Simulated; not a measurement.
# Ba2Ti2O6, r2SCAN +U: a self-consistent calculation at fixed positions

Program: an electronic-structure code (development build), plane waves with its own PAW datasets. The cell matches entry 1513252 of the Crystallography Open Database, at 0.971 times its volume per atom.

## Input

Lengths are in Å, energies in eV and positions fractional. Keys for the starting density, mixing and convergence are left out.

```yaml
crystal:
  lattice:
    - [3.95154679, 3.95154679, 0.0]
    - [0.0, 3.95154679, 4.00175188]
    - [3.95154679, 0.0, 4.00175188]
  atoms:
    - { symbol: Ba, position: [0.0, 0.0, 0.0] }
    - { symbol: Ba, position: [0.5, 0.5, 0.5] }
    - { symbol: Ti, position: [0.262, 0.238, 0.238] }
    - { symbol: Ti, position: [0.762, 0.738, 0.738] }
    - { symbol: O, position: [0.4785, 0.0215, 0.0215] }
    - { symbol: O, position: [0.9785, 0.5215, 0.5215] }
    - { symbol: O, position: [0.4835, 0.0165, 0.5165] }
    - { symbol: O, position: [0.9835, 0.5165, 0.0165] }
    - { symbol: O, position: [0.4835, 0.5165, 0.0165] }
    - { symbol: O, position: [0.9835, 0.0165, 0.5165] }
kpoints:
  mp_grid: { grid: [4, 4, 4], shift: [0.0, 0.5, 0.5] }
magnetization:
  spin_polarized: false
scf:
  occupations: { method: fermi_dirac }
hamiltonian:
  pseudopotentials: { kind: paw }
  xc: r2scan
  hubbard:
    projectors: all-electron-ortho-atomic
    sites: [{ species: Ti, l: d, u_eff: 1.75 }]
basis:
  ecutwfc: 500
```

## Result

- Free energy: -20364.3394 eV per cell, -2036.4339 eV per atom (its zero depends on the PAW datasets)
- Energy extrapolated to zero smearing: -20364.3394 eV per cell
- Valence electrons: 80
- k-points at the start of the run: 11
- Spin: not polarised

Electrons near each atom are the smooth valence density's integral over a sphere (radii in Å: Ba 1.40, Ti 1.40, O 0.95). The spheres may overlap, only waves up to 11 Å⁻¹ are summed, and the values aren't ionic charges.

| Atom | Electrons |
|---|---|
| Ba 1 | 7.46 |
| Ba 2 | 7.46 |
| Ti 3 | 12.09 |
| Ti 4 | 12.09 |
| O 5 | 5.82 |
| O 6 | 5.82 |
| O 7 | 5.77 |
| O 8 | 5.77 |
| O 9 | 5.77 |
| O 10 | 5.77 |

Eigenvalues of the Hubbard occupation matrices (for one spin):

- Ti 3 3d: 0.17 0.20 0.20 0.28 0.30
- Ti 4 3d: 0.17 0.20 0.20 0.28 0.30

Long-wave Fourier components of the smooth valence density, as its integral over the cell times exp(-iG·r), in electrons:

| h k l | d, Å | Re | Im |
|---|---|---|---|
| 0 1 1 | 4.002 | -16.9 | -1.12 |
| 1 0 1 | 3.951 | -17.0 | 0.00 |
| 1 1 0 | 3.951 | -17.0 | 0.00 |
| 1 2 1 | 2.812 | 11.0 | 4.44 |
| 1 -1 0 | 2.812 | 11.0 | -4.44 |
| 1 0 -1 | 2.812 | 11.0 | -4.44 |
| 1 1 2 | 2.812 | 11.0 | 4.44 |
| 0 1 -1 | 2.794 | 10.7 | 0.00 |
| 2 1 1 | 2.794 | 10.7 | 0.00 |
| 0 2 0 | 2.291 | 13.6 | -6.70 |
| 2 0 0 | 2.291 | 13.6 | 6.70 |
| 2 2 2 | 2.291 | 13.6 | -6.70 |
| 0 0 2 | 2.291 | 13.6 | -6.70 |
| 0 2 2 | 2.001 | 27.4 | -5.39 |

This state isn't known to be the ground state.
